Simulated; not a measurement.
# Sc2Co4, r2SCAN: a self-consistent calculation at fixed positions

Program: an electronic-structure code (development build), plane waves with its own PAW datasets. The cell is a known structure type with other elements put in, at an estimated volume. It was generated, and needn't be a real material.

## Input

Lengths are in Å, energies in eV and positions fractional. Keys for the starting density, mixing and convergence are left out.

```yaml
crystal:
  lattice:
    - [0.0, 3.3398, 3.3398]
    - [3.3398, 0.0, 3.3398]
    - [3.3398, 3.3398, 0.0]
  atoms:
    - { symbol: Sc, position: [0.0, 0.0, 0.0] }
    - { symbol: Sc, position: [0.25, 0.25, 0.25] }
    - { symbol: Co, position: [0.625, 0.625, 0.625] }
    - { symbol: Co, position: [0.125, 0.625, 0.625] }
    - { symbol: Co, position: [0.625, 0.625, 0.125] }
    - { symbol: Co, position: [0.625, 0.125, 0.625] }
kpoints:
  mp_grid: { grid: [5, 5, 5], shift: [0.0, 0.0, 0.0] }
magnetization:
  spin_polarized: false
scf:
  occupations: { method: tetrahedron }
  lower_state_search: "off"
hamiltonian:
  pseudopotentials: { kind: paw }
  xc: r2scan
basis:
  ecutwfc: 500
```

## Result

- Free energy: -24808.1031 eV per cell, -4134.6838 eV per atom (its zero depends on the PAW datasets)
- Valence electrons: 90
- k-points at the start of the run: 10
- Spin: not polarised

Electrons near each atom are the smooth valence density's integral over a sphere (radii in Å: Sc 1.40, Co 1.39). The spheres may overlap, only waves up to 11 Å⁻¹ are summed, and the values aren't ionic charges.

| Atom | Electrons |
|---|---|
| Sc 1 | 9.82 |
| Sc 2 | 9.82 |
| Co 3 | 17.15 |
| Co 4 | 17.15 |
| Co 5 | 17.15 |
| Co 6 | 17.15 |

Long-wave Fourier components of the smooth valence density, as its integral over the cell times exp(-iG·r), in electrons:

| h k l | d, Å | Re | Im |
|---|---|---|---|
| 0 0 1 | 3.857 | -12.3 | 12.3 |
| 0 1 0 | 3.857 | -12.3 | 12.3 |
| 1 0 0 | 3.857 | -12.3 | 12.3 |
| 1 1 1 | 3.857 | -12.3 | -12.3 |
| 0 1 -1 | 2.362 | 9.91 | 0.00 |
| 1 0 -1 | 2.362 | 9.91 | 0.00 |
| 1 1 2 | 2.362 | 9.91 | 0.00 |
| 1 2 1 | 2.362 | 9.91 | 0.00 |
| 1 -1 0 | 2.362 | 9.91 | 0.00 |
| 2 1 1 | 2.362 | 9.91 | 0.00 |
| 0 1 2 | 2.014 | 17.7 | 17.7 |
| 0 2 1 | 2.014 | 17.7 | 17.7 |
| 1 0 2 | 2.014 | 17.7 | 17.7 |
| 1 1 -1 | 2.014 | 17.7 | -17.7 |

This state isn't known to be the ground state.
